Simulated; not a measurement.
# K4Ag2S7Nb2, PBE: a self-consistent calculation at fixed positions

Program: an electronic-structure code (development build), plane waves with its own PAW datasets. The cell is a crystal's, with a point defect. It was generated, and needn't be a real material.

## Input

Lengths are in Å, energies in eV and positions fractional. Keys for the starting density, mixing and convergence are left out.

```yaml
crystal:
  lattice:
    - [-5.749198, -0.00348, 0.001729]
    - [2.871288, -0.048716, 11.073604]
    - [2.878484, 6.457953, -0.030278]
  atoms:
    - { symbol: K, position: [0.522072, 0.091586, 0.708887] }
    - { symbol: K, position: [0.212377, 0.390031, 0.753839] }
    - { symbol: K, position: [0.415305, 0.882756, 0.216646] }
    - { symbol: K, position: [0.796467, 0.593823, 0.246735] }
    - { symbol: Ag, position: [0.871827, 0.744961, 0.726599] }
    - { symbol: Ag, position: [0.123747, 0.259677, 0.276779] }
    - { symbol: S, position: [0.27058, 0.147516, 0.031095] }
    - { symbol: S, position: [0.907958, 0.153237, 0.439652] }
    - { symbol: S, position: [0.638526, 0.370571, 0.507504] }
    - { symbol: S, position: [0.811442, 0.34716, 0.087593] }
    - { symbol: S, position: [0.760578, 0.866584, 0.994151] }
    - { symbol: S, position: [0.439514, 0.62246, 0.534729] }
    - { symbol: S, position: [0.218772, 0.610943, 0.942732] }
    - { symbol: Nb, position: [0.339401, 0.761854, 0.738139] }
    - { symbol: Nb, position: [0.578472, 0.245303, 0.269867] }
kpoints:
  mp_grid: { grid: [4, 2, 3], shift: [0.5, 0.5, 0.5] }
magnetization:
  spin_polarized: false
scf:
  occupations: { method: fermi_dirac, width: 0.0111 }
  lower_state_search: "off"
hamiltonian:
  pseudopotentials: { kind: paw }
  xc: pbe
total_charge: 2
basis:
  ecutwfc: 420
```

## Result

- Free energy: -36770.1078 eV per cell, -2451.3405 eV per atom (its zero depends on the PAW datasets)
- Energy extrapolated to zero smearing: -36770.1039 eV per cell
- Valence electrons: 140
- k-points at the start of the run: 12
- Spin: not polarised

Electrons near each atom are the smooth valence density's integral over a sphere (radii in Å: K 1.40, Ag 1.40, S 1.32, Nb 1.40). The spheres may overlap, only waves up to 11 Å⁻¹ are summed, and the values aren't ionic charges.

| Atom | Electrons |
|---|---|
| K 1 | 7.80 |
| K 2 | 7.84 |
| K 3 | 7.81 |
| K 4 | 7.81 |
| Ag 5 | 18.04 |
| Ag 6 | 18.50 |
| S 7 | 5.60 |
| S 8 | 5.64 |
| S 9 | 5.41 |
| S 10 | 5.55 |
| S 11 | 5.17 |
| S 12 | 5.18 |
| S 13 | 5.24 |
| Nb 14 | 11.22 |
| Nb 15 | 12.19 |

Long-wave Fourier components of the smooth valence density, as its integral over the cell times exp(-iG·r), in electrons:

| h k l | d, Å | Re | Im |
|---|---|---|---|
| 0 1 0 | 11.074 | -5.83 | -5.90 |
| 0 0 1 | 6.456 | -3.09 | -2.23 |
| 0 1 -1 | 5.600 | 46.2 | 6.47 |
| 0 1 1 | 5.555 | -38.1 | 5.90 |
| 0 2 0 | 5.537 | -50.3 | -1.73 |
| 1 0 -1 | 5.117 | 0.65 | -4.68 |
| 1 -1 0 | 5.112 | 0.59 | 0.48 |
| 1 -1 -1 | 5.108 | -3.94 | -0.42 |
| 1 0 0 | 5.105 | -1.63 | -1.67 |
| 1 1 -1 | 4.290 | 18.0 | 1.74 |
| 1 -2 0 | 4.285 | -13.3 | 2.00 |
| 1 -2 -1 | 4.272 | -8.92 | 2.07 |
| 1 1 0 | 4.272 | -18.8 | -1.49 |
| 0 2 -1 | 4.222 | 3.02 | 3.60 |

This state isn't known to be the ground state.
